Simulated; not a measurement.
# Br4S4, r2SCAN: a self-consistent calculation at fixed positions

Program: an electronic-structure code (development build), plane waves with its own PAW datasets. The cell is a known structure type with other elements put in, at an estimated volume, with no exact symmetry. It was generated, and needn't be a real material.

## Input

Lengths are in Å, energies in eV and positions fractional. Keys for the starting density, mixing and convergence are left out.

```yaml
crystal:
  lattice:
    - [-13.4577777, 0.09676102, -0.06694228]
    - [0.03735876, -3.29619468, 2.55080819]
    - [-0.01133054, 3.34705099, 2.61662643]
  atoms:
    - { symbol: Br, position: [0.857999, 0.99228, 0.026276] }
    - { symbol: Br, position: [0.164538, 0.030779, 0.948784] }
    - { symbol: Br, position: [0.654047, 0.510196, 0.581194] }
    - { symbol: Br, position: [0.331545, 0.591378, 0.463003] }
    - { symbol: S, position: [0.95086, 0.170923, 0.436939] }
    - { symbol: S, position: [0.05418, 0.406712, 0.154253] }
    - { symbol: S, position: [0.532436, 0.644487, 0.893205] }
    - { symbol: S, position: [0.445643, 0.933478, 0.727767] }
kpoints:
  mp_grid: { grid: [2, 5, 5], shift: [0.0, 0.0, 0.0] }
magnetization:
  spin_polarized: false
scf:
  occupations: { method: gaussian, width: 0.0154 }
  lower_state_search: "off"
hamiltonian:
  pseudopotentials: { kind: paw }
  xc: r2scan
basis:
  ecutwfc: 500
```

## Result

- Free energy: -14793.8161 eV per cell, -1849.2270 eV per atom (its zero depends on the PAW datasets)
- Energy extrapolated to zero smearing: -14793.8161 eV per cell
- Valence electrons: 52
- k-points at the start of the run: 26
- Spin: not polarised

Electrons near each atom are the smooth valence density's integral over a sphere (radii in Å: Br 1.40, S 1.32). The spheres may overlap, only waves up to 11 Å⁻¹ are summed, and the values aren't ionic charges.

| Atom | Electrons |
|---|---|
| Br 1 | 6.20 |
| Br 2 | 6.10 |
| Br 3 | 6.21 |
| Br 4 | 6.13 |
| S 5 | 5.33 |
| S 6 | 5.27 |
| S 7 | 5.66 |
| S 8 | 5.55 |

Long-wave Fourier components of the smooth valence density, as its integral over the cell times exp(-iG·r), in electrons:

| h k l | d, Å | Re | Im |
|---|---|---|---|
| 1 0 0 | 13.456 | 0.41 | -1.81 |
| 2 0 0 | 6.728 | 7.34 | 1.01 |
| 3 0 0 | 4.485 | -0.46 | 1.79 |
| 0 0 1 | 4.118 | 1.47 | 3.19 |
| 0 1 0 | 4.039 | 0.39 | 1.14 |
| 1 0 1 | 3.939 | 4.29 | -10.4 |
| 1 0 -1 | 3.937 | 5.66 | 9.43 |
| 1 -1 0 | 3.887 | 5.24 | 9.63 |
| 1 1 0 | 3.851 | 7.37 | -10.9 |
| 2 0 1 | 3.514 | 3.18 | -2.77 |
| 2 0 -1 | 3.511 | -0.31 | -4.03 |
| 2 -1 0 | 3.489 | 1.46 | 7.09 |
| 2 1 0 | 3.438 | -1.35 | 4.83 |
| 4 0 0 | 3.364 | -4.80 | 1.38 |

This state isn't known to be the ground state.
